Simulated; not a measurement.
# Pb3Mn, HSE06: a self-consistent calculation at fixed positions

Program: an electronic-structure code (development build), plane waves with its own PAW datasets. The cell is a known structure type with other elements put in, then strained and with its atoms displaced. It was generated, and needn't be a real material.

## Input

Lengths are in Å, energies in eV and positions fractional. Keys for the starting density, mixing and convergence are left out.

```yaml
crystal:
  lattice:
    - [4.695734, 0.032845, 0.041376]
    - [0.032845, 4.602967, -0.006396]
    - [0.041376, -0.006396, 4.554391]
  atoms:
    - { symbol: Pb, position: [0.002407, 0.532379, 0.516708] }
    - { symbol: Pb, position: [0.484861, 0.986419, 0.459345] }
    - { symbol: Pb, position: [0.535988, 0.509812, 0.036275] }
    - { symbol: Mn, position: [0.031655, 0.990872, 0.989873], spin: 4.5 }
kpoints:
  mp_grid: { grid: [2, 2, 2], shift: [0, 0, 0] }
magnetization:
  spin_polarized: true
scf:
  occupations: { method: cold, width: 0.0284 }
hamiltonian:
  pseudopotentials: { kind: paw }
  xc: hse06
basis:
  ecutwfc: 420
```

## Result

The hybrid ran on the mesh above. Its free energy and density were then corrected to a 4×4×4 mesh, by adding the change that a PBE run showed between the two meshes.

- Free energy: -39626.9949 eV per cell, -9906.7487 eV per atom (its zero depends on the PAW datasets)
- Valence electrons: 57
- k-points at the start of the run: 8
- Spin: collinear
- Total spin moment of the cell: about 4.1 μB

Electrons near each atom are the smooth valence density's integral over a sphere (radii in Å: Pb 1.40, Mn 1.40). The spheres may overlap, only waves up to 11 Å⁻¹ are summed, and the values aren't ionic charges. The spin moments are the program's own, from other spheres that don't overlap.

| Atom | Electrons | Spin moment, μB |
|---|---|---|
| Pb 1 | 12.10 | -0.06 |
| Pb 2 | 12.13 | -0.05 |
| Pb 3 | 12.12 | -0.07 |
| Mn 4 | 13.79 | 4.53 |

Long-wave Fourier components of the smooth valence density, as its integral over the cell times exp(-iG·r), in electrons:

| h k l | d, Å | Re | Im |
|---|---|---|---|
| 1 0 0 | 4.695 | 2.08 | -1.29 |
| 0 1 0 | 4.603 | 2.26 | 4.35 |
| 0 0 1 | 4.554 | 2.18 | -3.07 |
| 1 1 0 | 3.310 | 2.48 | -3.57 |
| 1 0 1 | 3.298 | 2.90 | 5.92 |
| 1 -1 0 | 3.264 | 2.29 | -5.70 |
| 0 1 -1 | 3.242 | 2.82 | -0.83 |
| 1 0 -1 | 3.240 | 2.19 | -4.82 |
| 0 1 1 | 3.232 | 3.00 | -1.53 |
| 1 1 1 | 2.691 | 27.6 | -3.33 |
| 1 -1 1 | 2.671 | 28.3 | -2.10 |
| 1 1 -1 | 2.664 | 28.9 | -3.58 |
| 1 -1 -1 | 2.635 | 27.8 | -2.30 |
| 2 0 0 | 2.347 | 23.9 | -4.91 |

This state isn't known to be the ground state.
